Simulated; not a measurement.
# Rh3Th, PBE: a self-consistent calculation at fixed positions

Program: an electronic-structure code (development build), plane waves with its own PAW datasets. The cell matches entry 1522560 of the Crystallography Open Database, at 1.070 times its volume per atom.

## Input

Lengths are in Å, energies in eV and positions fractional. Keys for the starting density, mixing and convergence are left out.

```yaml
crystal:
  lattice:
    - [4.240018, 0.0, 0.0]
    - [0.0, 4.240018, 0.0]
    - [0.0, 0.0, 4.240018]
  atoms:
    - { symbol: Rh, position: [0.0, 0.5, 0.5] }
    - { symbol: Rh, position: [0.5, 0.0, 0.5] }
    - { symbol: Rh, position: [0.5, 0.5, 0.0] }
    - { symbol: Th, position: [0.0, 0.0, 0.0] }
kpoints:
  mp_grid: { grid: [4, 4, 4], shift: [0.5, 0.5, 0.5] }
magnetization:
  spin_polarized: false
scf:
  occupations: { method: fermi_dirac }
  lower_state_search: "off"
hamiltonian:
  pseudopotentials: { kind: paw }
  xc: pbe
basis:
  ecutwfc: 420
```

## Result

- Free energy: -32444.8542 eV per cell, -8111.2136 eV per atom (its zero depends on the PAW datasets)
- Energy extrapolated to zero smearing: -32444.7418 eV per cell
- Valence electrons: 63
- k-points at the start of the run: 4
- Spin: not polarised

Electrons near each atom are the smooth valence density's integral over a sphere (radii in Å: Rh 1.40, Th 1.40). The spheres may overlap, only waves up to 11 Å⁻¹ are summed, and the values aren't ionic charges.

| Atom | Electrons |
|---|---|
| Rh 1 | 16.14 |
| Rh 2 | 16.14 |
| Rh 3 | 16.14 |
| Th 4 | 8.69 |

Long-wave Fourier components of the smooth valence density, as its integral over the cell times exp(-iG·r), in electrons:

| h k l | d, Å | Re | Im |
|---|---|---|---|
| 0 0 1 | 4.240 | -6.78 | 0.00 |
| 0 1 0 | 4.240 | -6.78 | 0.00 |
| 1 0 0 | 4.240 | -6.78 | 0.00 |
| 0 1 1 | 2.998 | -6.87 | 0.00 |
| 0 1 -1 | 2.998 | -6.87 | 0.00 |
| 1 0 1 | 2.998 | -6.87 | 0.00 |
| 1 0 -1 | 2.998 | -6.87 | 0.00 |
| 1 1 0 | 2.998 | -6.87 | 0.00 |
| 1 -1 0 | 2.998 | -6.87 | 0.00 |
| 1 1 1 | 2.448 | 28.4 | 0.00 |
| 1 1 -1 | 2.448 | 28.4 | 0.00 |
| 1 -1 1 | 2.448 | 28.4 | 0.00 |
| 1 -1 -1 | 2.448 | 28.4 | 0.00 |
| 0 0 2 | 2.120 | 23.1 | 0.00 |

This state isn't known to be the ground state.
